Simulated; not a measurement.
# Si2Fe2Ge, PBE: a self-consistent calculation at fixed positions

Program: an electronic-structure code (development build), plane waves with its own PAW datasets. The cell is a known structure type with other elements put in, at an estimated volume. It was generated, and needn't be a real material.

## Input

Lengths are in Å, energies in eV and positions fractional. Keys for the starting density, mixing and convergence are left out.

```yaml
crystal:
  lattice:
    - [0.0, 3.70030994, 0.0]
    - [3.70030994, 0.0, 0.0]
    - [1.85015497, 1.85015497, -4.93044657]
  atoms:
    - { symbol: Si, position: [0.375, 0.375, 0.25] }
    - { symbol: Si, position: [0.625, 0.625, 0.75] }
    - { symbol: Fe, position: [0.75, 0.25, 0.5] }
    - { symbol: Fe, position: [0.25, 0.75, 0.5] }
    - { symbol: Ge, position: [0.0, 0.0, 0.0] }
kpoints:
  mp_grid: { grid: [5, 5, 4], shift: [0.5, 0.5, 0.0] }
magnetization:
  spin_polarized: false
scf:
  occupations: { method: fermi_dirac }
  lower_state_search: "off"
hamiltonian:
  pseudopotentials: { kind: paw }
  xc: pbe
basis:
  ecutwfc: 420
```

## Result

- Free energy: -14526.7341 eV per cell, -2905.3468 eV per atom (its zero depends on the PAW datasets)
- Energy extrapolated to zero smearing: -14526.6410 eV per cell
- Valence electrons: 54
- k-points at the start of the run: 33
- Spin: not polarised

Electrons near each atom are the smooth valence density's integral over a sphere (radii in Å: Si 1.40, Fe 1.40, Ge 1.40). The spheres may overlap, only waves up to 11 Å⁻¹ are summed, and the values aren't ionic charges.

| Atom | Electrons |
|---|---|
| Si 1 | 4.05 |
| Si 2 | 4.05 |
| Fe 3 | 16.44 |
| Fe 4 | 16.44 |
| Ge 5 | 12.69 |

Long-wave Fourier components of the smooth valence density, as its integral over the cell times exp(-iG·r), in electrons:

| h k l | d, Å | Re | Im |
|---|---|---|---|
| 0 0 1 | 4.930 | -16.2 | 0.00 |
| 0 1 0 | 3.464 | 8.18 | 0.00 |
| 0 1 1 | 3.464 | 8.18 | 0.00 |
| 1 0 0 | 3.464 | 8.18 | 0.00 |
| 1 0 1 | 3.464 | 8.18 | 0.00 |
| 1 1 1 | 2.616 | -10.8 | 0.00 |
| 1 -1 0 | 2.616 | -10.8 | 0.00 |
| 0 0 2 | 2.465 | 27.6 | 0.00 |
| 0 1 2 | 2.457 | 9.27 | 0.00 |
| 0 1 -1 | 2.457 | 9.27 | 0.00 |
| 1 0 2 | 2.457 | 9.27 | 0.00 |
| 1 0 -1 | 2.457 | 9.27 | 0.00 |
| 1 1 0 | 2.311 | 27.2 | 0.00 |
| 1 1 2 | 2.311 | 27.2 | 0.00 |

This state isn't known to be the ground state.
